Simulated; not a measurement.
# Cu2O2Cl2, a composed functional: a self-consistent calculation at fixed positions

Program: an electronic-structure code (development build), plane waves with its own PAW datasets. The cell is a known structure type with other elements put in, at an estimated volume. It was generated, and needn't be a real material.

## Input

Lengths are in Å, energies in eV and positions fractional. Keys for the starting density, mixing and convergence are left out.

```yaml
crystal:
  lattice:
    - [3.582188, 0.0, 0.0]
    - [0.0, 3.572293, 0.0]
    - [0.0, 0.0, 7.589885]
  atoms:
    - { symbol: Cu, position: [0.0, 0.5, 0.07], spin: 1.0 }
    - { symbol: Cu, position: [0.5, 0.0, 0.93], spin: 1.0 }
    - { symbol: O, position: [0.0, 0.0, 0.94], spin: 0.0 }
    - { symbol: O, position: [0.5, 0.5, 0.06], spin: 0.0 }
    - { symbol: Cl, position: [0.0, 0.0, 0.3], spin: 0.0 }
    - { symbol: Cl, position: [0.5, 0.5, 0.7], spin: 0.0 }
kpoints:
  mp_grid: { grid: [5, 5, 3], shift: [0, 0, 0] }
magnetization:
  spin_polarized: true
scf:
  occupations: { method: fermi_dirac }
hamiltonian:
  pseudopotentials: { kind: paw }
  xc:
    exchange: hjs_pbesol
    correlation: pbesol
    exx: { coeff: 0.291, omega: 0.246 }
basis:
  ecutwfc: 420
```

## Result

- Free energy: -16456.4538 eV per cell, -2742.7423 eV per atom (its zero depends on the PAW datasets)
- Energy extrapolated to zero smearing: -16456.4347 eV per cell
- Valence electrons: 64
- k-points at the start of the run: 18
- Spin: collinear
- Total spin moment of the cell: about 4.0 μB

Electrons near each atom are the smooth valence density's integral over a sphere (radii in Å: Cu 1.40, O 0.95, Cl 1.28). The spheres may overlap, only waves up to 11 Å⁻¹ are summed, and the values aren't ionic charges. The spin moments are the program's own, from other spheres that don't overlap.

| Atom | Electrons | Spin moment, μB |
|---|---|---|
| Cu 1 | 19.52 | 0.85 |
| Cu 2 | 19.52 | 0.85 |
| O 3 | 5.74 | 0.60 |
| O 4 | 5.74 | 0.60 |
| Cl 5 | 6.08 | 0.43 |
| Cl 6 | 6.08 | 0.43 |

Long-wave Fourier components of the smooth valence density, as its integral over the cell times exp(-iG·r), in electrons:

| h k l | d, Å | Re | Im |
|---|---|---|---|
| 0 0 1 | 7.590 | 39.2 | 0.00 |
| 0 0 2 | 3.795 | 19.8 | 0.00 |
| 1 0 1 | 3.240 | 0.00 | -16.5 |
| 1 0 -1 | 3.240 | 0.00 | 16.5 |
| 0 1 1 | 3.232 | 0.00 | 8.73 |
| 0 1 -1 | 3.232 | 0.00 | -8.73 |
| 1 0 2 | 2.605 | 0.00 | -12.2 |
| 1 0 -2 | 2.605 | 0.00 | 12.2 |
| 0 1 2 | 2.601 | 0.00 | 29.3 |
| 0 1 -2 | 2.601 | 0.00 | -29.3 |
| 0 0 3 | 2.530 | 14.2 | 0.00 |
| 1 1 0 | 2.530 | -13.7 | 0.00 |
| 1 -1 0 | 2.530 | -13.7 | 0.00 |
| 1 1 1 | 2.400 | -17.7 | 0.00 |

This state isn't known to be the ground state.
